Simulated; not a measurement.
# V2Cs2Se6, a composed functional: a self-consistent calculation at fixed positions

Program: an electronic-structure code (development build), plane waves with its own PAW datasets. The cell is a known structure type with other elements put in, at an estimated volume. It was generated, and needn't be a real material.

## Input

Lengths are in Å, energies in eV and positions fractional. Keys for the starting density, mixing and convergence are left out.

```yaml
crystal:
  lattice:
    - [3.657676, 6.335279, 0.0]
    - [-3.657676, 6.335279, 0.0]
    - [0.0, 0.0, 6.107402]
  atoms:
    - { symbol: V, position: [0.0, 0.0, 0.0] }
    - { symbol: V, position: [0.0, 0.0, 0.5] }
    - { symbol: Cs, position: [0.3333, 0.3334, 0.75] }
    - { symbol: Cs, position: [0.6666, 0.6667, 0.25] }
    - { symbol: Se, position: [0.16, 0.16, 0.25] }
    - { symbol: Se, position: [0.84, 0.32, 0.75] }
    - { symbol: Se, position: [0.68, 0.16, 0.25] }
    - { symbol: Se, position: [0.84, 0.84, 0.75] }
    - { symbol: Se, position: [0.16, 0.68, 0.25] }
    - { symbol: Se, position: [0.32, 0.84, 0.75] }
kpoints:
  mp_grid: { grid: [3, 3, 3], shift: [0.0, 0.0, 0.5] }
magnetization:
  spin_polarized: false
scf:
  occupations: { method: fermi_dirac }
  lower_state_search: "off"
hamiltonian:
  pseudopotentials: { kind: paw }
  xc: { exchange: { rpw86: 0.22, b88: 0.78 }, correlation: lyp }
basis:
  ecutwfc: 420
```

## Result

- Free energy: -50156.4168 eV per cell, -5015.6417 eV per atom (its zero depends on the PAW datasets)
- Energy extrapolated to zero smearing: -50156.2717 eV per cell
- Valence electrons: 140
- k-points at the start of the run: 8
- Spin: not polarised

Electrons near each atom are the smooth valence density's integral over a sphere (radii in Å: V 1.40, Cs 1.40, Se 1.40). The spheres may overlap, only waves up to 11 Å⁻¹ are summed, and the values aren't ionic charges.

| Atom | Electrons |
|---|---|
| V 1 | 12.16 |
| V 2 | 12.16 |
| Cs 3 | 6.72 |
| Cs 4 | 6.72 |
| Se 5 | 15.00 |
| Se 6 | 15.00 |
| Se 7 | 15.00 |
| Se 8 | 15.00 |
| Se 9 | 15.00 |
| Se 10 | 15.00 |

Long-wave Fourier components of the smooth valence density, as its integral over the cell times exp(-iG·r), in electrons:

| h k l | d, Å | Re | Im |
|---|---|---|---|
| 0 1 0 | 6.335 | 34.9 | 0.00 |
| 1 0 0 | 6.335 | 34.9 | 0.00 |
| 1 1 0 | 6.335 | 34.9 | 0.00 |
| 0 1 1 | 4.397 | -11.7 | 0.00 |
| 0 1 -1 | 4.397 | 11.7 | 0.00 |
| 1 0 1 | 4.397 | -11.7 | 0.00 |
| 1 0 -1 | 4.397 | 11.7 | 0.00 |
| 1 1 1 | 4.397 | 11.7 | 0.00 |
| 1 1 -1 | 4.397 | -11.7 | 0.00 |
| 1 -1 0 | 3.658 | 2.92 | 0.01 |
| 1 2 0 | 3.658 | 2.92 | 0.00 |
| 2 1 0 | 3.658 | 2.92 | 0.00 |
| 0 2 0 | 3.168 | -19.7 | 0.00 |
| 2 0 0 | 3.168 | -19.7 | 0.00 |

This state isn't known to be the ground state.
